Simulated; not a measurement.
# CoI2, r2SCAN: a self-consistent calculation at fixed positions

Program: an electronic-structure code (development build), plane waves with its own PAW datasets. The cell is a known structure type with other elements put in, at an estimated volume. It was generated, and needn't be a real material.

## Input

Lengths are in Å, energies in eV and positions fractional. Keys for the starting density, mixing and convergence are left out.

```yaml
crystal:
  lattice:
    - [1.170899, -3.899109, 0.0]
    - [0.0, 2.12536, -3.472311]
    - [7.077486, 0.0, 0.0]
  atoms:
    - { symbol: Co, position: [0.0, 0.0, 0.0] }
    - { symbol: I, position: [0.5, 0.75, 0.75] }
    - { symbol: I, position: [0.5, 0.25, 0.25] }
kpoints:
  mp_grid: { grid: [5, 5, 3], shift: [0.0, 0.0, 0.5] }
magnetization:
  spin_polarized: false
scf:
  occupations: { method: fermi_dirac, width: 0.0196 }
  lower_state_search: "off"
hamiltonian:
  pseudopotentials: { kind: paw }
  xc: r2scan
basis:
  ecutwfc: 500
```

## Result

- Free energy: -20186.8569 eV per cell, -6728.9523 eV per atom (its zero depends on the PAW datasets)
- Energy extrapolated to zero smearing: -20186.8524 eV per cell
- Valence electrons: 51
- k-points at the start of the run: 24
- Spin: not polarised

Electrons near each atom are the smooth valence density's integral over a sphere (radii in Å: Co 1.39, I 1.40). The spheres may overlap, only waves up to 11 Å⁻¹ are summed, and the values aren't ionic charges.

| Atom | Electrons |
|---|---|
| Co 1 | 16.01 |
| I 2 | 15.01 |
| I 3 | 15.01 |

Long-wave Fourier components of the smooth valence density, as the integral over the cell of the density times exp(-iG·r), in electrons:

| h k l | d, Å | Re | Im |
|---|---|---|---|
| 0 0 1 | 6.676 | 15.8 | 0.00 |
| 1 -1 0 | 3.472 | 13.4 | 0.00 |
| 1 0 1 | 3.472 | 13.4 | 0.00 |
| 0 1 0 | 3.472 | 13.4 | 0.00 |
| 0 0 2 | 3.338 | -8.80 | 0.00 |
| 1 0 0 | 3.326 | -8.77 | 0.00 |
| 1 -1 1 | 3.326 | -8.77 | 0.00 |
| 0 1 1 | 3.326 | -8.77 | 0.00 |
| 1 0 2 | 2.883 | 31.7 | 0.00 |
| 1 -1 -1 | 2.883 | 31.7 | 0.00 |
| 0 1 -1 | 2.883 | 31.7 | 0.00 |
| 0 1 2 | 2.647 | 11.7 | 0.00 |
| 1 0 -1 | 2.647 | 11.7 | 0.00 |
| 1 -1 2 | 2.647 | 11.7 | 0.00 |

This state isn't known to be the ground state. Spin polarisation was switched off, and a magnetic state may lie much lower.
